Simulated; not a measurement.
# Ti4C4, PBE: a self-consistent calculation at fixed positions

Program: an electronic-structure code (development build), plane waves with its own PAW datasets. The cell is a slab in vacuum. It was generated, and needn't be a real material.

## Input

Lengths are in Å, energies in eV and positions fractional. Keys for the starting density, mixing and convergence are left out.

```yaml
crystal:
  lattice:
    - [3.009907, 0.0, 0.0]
    - [1.485542, 2.589829, 0.0]
    - [0.0, 0.0, 18.153556]
  atoms:
    - { symbol: Ti, position: [0.263717, 0.289114, 0.11196] }
    - { symbol: Ti, position: [0.60418, 0.572898, 0.271419] }
    - { symbol: Ti, position: [0.004139, 0.944841, 0.412231] }
    - { symbol: Ti, position: [0.275193, 0.282566, 0.554639] }
    - { symbol: C, position: [0.601971, 0.631689, 0.035135] }
    - { symbol: C, position: [0.936987, 0.938627, 0.182174] }
    - { symbol: C, position: [0.309571, 0.267528, 0.329162] }
    - { symbol: C, position: [0.648288, 0.629468, 0.475752] }
kpoints:
  mp_grid: { grid: [7, 7, 1], shift: [0.0, 0.5, 0.0] }
magnetization:
  spin_polarized: false
scf:
  occupations: { method: fermi_dirac }
  lower_state_search: "off"
hamiltonian:
  pseudopotentials: { kind: paw }
  xc: pbe
basis:
  ecutwfc: 420
```

## Result

- Free energy: -11001.6955 eV per cell, -1375.2119 eV per atom (its zero depends on the PAW datasets)
- Energy extrapolated to zero smearing: -11001.5931 eV per cell
- Valence electrons: 64
- k-points at the start of the run: 25
- Spin: not polarised

Electrons near each atom are the smooth valence density's integral over a sphere (radii in Å: Ti 1.40, C 1.06). The spheres may overlap, only waves up to 11 Å⁻¹ are summed, and the values aren't ionic charges.

| Atom | Electrons |
|---|---|
| Ti 1 | 11.41 |
| Ti 2 | 11.62 |
| Ti 3 | 11.54 |
| Ti 4 | 10.94 |
| C 5 | 3.29 |
| C 6 | 3.73 |
| C 7 | 4.02 |
| C 8 | 3.93 |

Long-wave Fourier components of the smooth valence density, as its integral over the cell times exp(-iG·r), in electrons:

| h k l | d, Å | Re | Im |
|---|---|---|---|
| 0 0 1 | 18.154 | -14.0 | -30.0 |
| 0 0 2 | 9.077 | 7.25 | -5.22 |
| 0 0 3 | 6.051 | -6.07 | -3.21 |
| 0 0 4 | 4.538 | -1.54 | -9.75 |
| 0 0 5 | 3.631 | -4.36 | 1.19 |
| 0 0 6 | 3.026 | -12.7 | 2.81 |
| 1 0 0 | 2.611 | -1.81 | -7.35 |
| 1 1 0 | 2.594 | -3.58 | -0.84 |
| 0 0 7 | 2.593 | 14.3 | 11.2 |
| 0 1 0 | 2.590 | -3.55 | -5.84 |
| 1 0 1 | 2.584 | -2.16 | 2.56 |
| 1 0 -1 | 2.584 | -4.61 | 0.07 |
| 1 1 1 | 2.568 | -5.27 | -4.83 |
| 1 1 -1 | 2.568 | -0.03 | 2.55 |

This state isn't known to be the ground state.
